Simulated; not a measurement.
# GeTe3Au2Cl2, a composed functional: a self-consistent calculation at fixed positions

Program: an electronic-structure code (development build), plane waves with its own PAW datasets. The cell is a crystal's, with a point defect. It was generated, and needn't be a real material.

## Input

Lengths are in Å, energies in eV and positions fractional. Keys for the starting density, mixing and convergence are left out.

```yaml
crystal:
  lattice:
    - [3.877645, -0.003475, 0.160383]
    - [1.943952, -5.75675, 0.161143]
    - [-0.350011, 0.119691, -8.755344]
  atoms:
    - { symbol: Ge, position: [0.558728, 0.793284, 0.953243] }
    - { symbol: Te, position: [0.436964, 0.207195, 0.438912] }
    - { symbol: Te, position: [0.39545, 0.210684, 0.046394] }
    - { symbol: Te, position: [0.626077, 0.766713, 0.53408] }
    - { symbol: Au, position: [0.074205, 0.84285, 0.727073] }
    - { symbol: Au, position: [0.954971, 0.180505, 0.241731] }
    - { symbol: Cl, position: [0.831492, 0.300714, 0.767055] }
    - { symbol: Cl, position: [0.18803, 0.669426, 0.245322] }
kpoints:
  mp_grid: { grid: [5, 3, 2], shift: [0.5, 0.5, 0.5] }
magnetization:
  spin_polarized: false
scf:
  occupations: { method: fermi_dirac }
  lower_state_search: "off"
hamiltonian:
  pseudopotentials: { kind: paw }
  xc:
    exchange: { pbe: { weight: 1.0, kappa: 0.494, mu: 0.2769 } }
    correlation: lda
total_charge: 2
basis:
  ecutwfc: 420
```

## Result

- Free energy: -54410.5078 eV per cell, -6801.3135 eV per atom (its zero depends on the PAW datasets)
- Energy extrapolated to zero smearing: -54410.4165 eV per cell
- Valence electrons: 112
- k-points at the start of the run: 15
- Spin: not polarised

Electrons near each atom are the smooth valence density's integral over a sphere (radii in Å: Ge 1.40, Te 1.40, Au 1.40, Cl 1.28). The spheres may overlap, only waves up to 11 Å⁻¹ are summed, and the values aren't ionic charges.

| Atom | Electrons |
|---|---|
| Ge 1 | 12.53 |
| Te 2 | 14.05 |
| Te 3 | 14.06 |
| Te 4 | 14.01 |
| Au 5 | 17.87 |
| Au 6 | 18.01 |
| Cl 7 | 6.06 |
| Cl 8 | 6.06 |

Long-wave Fourier components of the smooth valence density, as its integral over the cell times exp(-iG·r), in electrons:

| h k l | d, Å | Re | Im |
|---|---|---|---|
| 0 0 1 | 8.731 | -2.11 | -3.03 |
| 0 1 0 | 5.753 | 22.8 | -2.45 |
| 0 1 -1 | 4.866 | 31.4 | -6.73 |
| 0 1 1 | 4.744 | -30.3 | -2.97 |
| 0 0 2 | 4.365 | -0.35 | -2.01 |
| 1 1 0 | 3.667 | -3.59 | -3.22 |
| 1 0 0 | 3.666 | -7.08 | -1.89 |
| 0 1 -2 | 3.525 | -4.79 | 4.73 |
| 1 1 -1 | 3.489 | 0.70 | -8.73 |
| 1 0 -1 | 3.466 | 2.10 | -5.84 |
| 0 1 2 | 3.432 | 1.57 | 2.27 |
| 1 0 1 | 3.301 | -5.57 | -3.58 |
| 1 1 1 | 3.282 | -2.05 | -0.71 |
| 1 1 -2 | 2.934 | -44.1 | 4.70 |

This state isn't known to be the ground state.
